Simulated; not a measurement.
# Al3SnB, RPBE: a self-consistent calculation at fixed positions

Program: an electronic-structure code (development build), plane waves with its own PAW datasets. The cell is a known structure type with other elements put in, then strained and with its atoms displaced. It was generated, and needn't be a real material.

## Input

Lengths are in Å, energies in eV and positions fractional. Keys for the starting density, mixing and convergence are left out.

```yaml
crystal:
  lattice:
    - [4.190725, -0.000684, -0.001165]
    - [-0.000684, 4.159494, 0.042528]
    - [-0.001165, 0.042528, 4.187322]
  atoms:
    - { symbol: Al, position: [0.986933, 0.540961, 0.512604] }
    - { symbol: Al, position: [0.486219, 0.953989, 0.48686] }
    - { symbol: Al, position: [0.51174, 0.486565, 0.930808] }
    - { symbol: Sn, position: [0.98699, 0.034748, 0.99733] }
    - { symbol: B, position: [0.600586, 0.465089, 0.497357] }
kpoints:
  mp_grid: { grid: [4, 4, 4], shift: [0.5, 0.5, 0.5] }
magnetization:
  spin_polarized: false
scf:
  occupations: { method: fermi_dirac }
  lower_state_search: "off"
hamiltonian:
  pseudopotentials: { kind: paw }
  xc: rpbe
basis:
  ecutwfc: 420
```

## Result

- Free energy: -7806.6645 eV per cell, -1561.3329 eV per atom (its zero depends on the PAW datasets)
- Energy extrapolated to zero smearing: -7806.6347 eV per cell
- Valence electrons: 26
- k-points at the start of the run: 32
- Spin: not polarised

Electrons near each atom are the smooth valence density's integral over a sphere (radii in Å: Al 1.40, Sn 1.40, B 1.15). The spheres may overlap, only waves up to 11 Å⁻¹ are summed, and the values aren't ionic charges.

| Atom | Electrons |
|---|---|
| Al 1 | 2.81 |
| Al 2 | 2.38 |
| Al 3 | 2.53 |
| Sn 4 | 12.45 |
| B 5 | 3.45 |

Long-wave Fourier components of the smooth valence density, as its integral over the cell times exp(-iG·r), in electrons:

| h k l | d, Å | Re | Im |
|---|---|---|---|
| 1 0 0 | 4.191 | 7.28 | 2.27 |
| 0 0 1 | 4.187 | 6.72 | 0.74 |
| 0 1 0 | 4.159 | 6.64 | -2.10 |
| 0 1 1 | 2.981 | 9.12 | -1.94 |
| 1 0 -1 | 2.963 | 8.91 | -0.27 |
| 1 0 1 | 2.961 | 8.84 | -0.29 |
| 1 -1 0 | 2.952 | 8.27 | 1.01 |
| 1 1 0 | 2.951 | 8.97 | -1.88 |
| 0 1 -1 | 2.921 | 8.87 | -1.55 |
| 1 -1 -1 | 2.430 | 5.83 | 2.72 |
| 1 1 1 | 2.429 | 5.77 | -0.19 |
| 1 1 -1 | 2.397 | 5.59 | -0.51 |
| 1 -1 1 | 2.396 | 5.64 | 2.97 |
| 2 0 0 | 2.095 | 5.21 | 0.23 |

This state isn't known to be the ground state.
